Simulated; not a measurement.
# SeCr3O6, r2SCAN: a self-consistent calculation at fixed positions

Program: an electronic-structure code (development build), plane waves with its own PAW datasets. The cell is a known structure type with other elements put in, at an estimated volume. It was generated, and needn't be a real material.

## Input

Lengths are in Å, energies in eV and positions fractional. Keys for the starting density, mixing and convergence are left out.

```yaml
crystal:
  lattice:
    - [2.53099695, 4.3838113, 0.0]
    - [-2.53099695, 4.3838113, 0.0]
    - [-2.53099695, 1.4612671, 4.54704481]
  atoms:
    - { symbol: Se, position: [0.70847, 0.58306, 0.12551] }
    - { symbol: Cr, position: [0.50655, 0.9869, 0.51975] }
    - { symbol: Cr, position: [0.2144, 0.5712, 0.6432] }
    - { symbol: Cr, position: [0.01272, 0.97456, 0.03806] }
    - { symbol: O, position: [0.9143, 0.4711, 0.8535] }
    - { symbol: O, position: [0.6146, 0.0608, 0.8535] }
    - { symbol: O, position: [0.3246, 0.7611, 0.8535] }
    - { symbol: O, position: [0.4383, 0.7511, 0.3359] }
    - { symbol: O, position: [0.8106, 0.1024, 0.3359] }
    - { symbol: O, position: [0.087, 0.4747, 0.3359] }
kpoints:
  mp_grid: { grid: [4, 5, 4], shift: [0.5, 0.0, 0.0] }
magnetization:
  spin_polarized: false
scf:
  occupations: { method: gaussian, width: 0.2448 }
  lower_state_search: "off"
hamiltonian:
  pseudopotentials: { kind: paw }
  xc: r2scan
basis:
  ecutwfc: 500
```

## Result

- Free energy: -19031.8955 eV per cell, -1903.1896 eV per atom (its zero depends on the PAW datasets)
- Energy extrapolated to zero smearing: -19031.6891 eV per cell
- Valence electrons: 94
- k-points at the start of the run: 40
- Spin: not polarised

Electrons near each atom are the smooth valence density's integral over a sphere (radii in Å: Se 1.40, Cr 1.40, O 0.95). The spheres may overlap, only waves up to 11 Å⁻¹ are summed, and the values aren't ionic charges.

| Atom | Electrons |
|---|---|
| Se 1 | 16.20 |
| Cr 2 | 13.67 |
| Cr 3 | 13.66 |
| Cr 4 | 13.87 |
| O 5 | 5.77 |
| O 6 | 5.77 |
| O 7 | 5.77 |
| O 8 | 5.77 |
| O 9 | 5.77 |
| O 10 | 5.77 |

Long-wave Fourier components of the smooth valence density, as its integral over the cell times exp(-iG·r), in electrons:

| h k l | d, Å | Re | Im |
|---|---|---|---|
| 0 0 1 | 4.547 | 3.24 | -2.51 |
| 0 1 1 | 4.174 | -1.02 | 2.52 |
| 1 0 0 | 4.174 | -1.03 | 2.50 |
| 1 1 0 | 4.174 | -1.03 | -2.50 |
| 0 1 0 | 3.688 | 0.23 | 16.3 |
| 1 0 -1 | 3.688 | 0.23 | 16.3 |
| 1 1 1 | 3.688 | 0.23 | -16.3 |
| 1 1 -1 | 2.692 | 24.8 | -9.55 |
| 0 1 2 | 2.692 | 24.8 | 9.55 |
| 1 0 1 | 2.692 | 24.8 | 9.55 |
| 1 -1 -1 | 2.531 | 23.0 | -0.23 |
| 1 2 1 | 2.531 | 23.0 | -0.24 |
| 2 1 0 | 2.531 | 23.0 | 0.24 |
| 0 1 -1 | 2.316 | -1.19 | 2.35 |

This state isn't known to be the ground state.
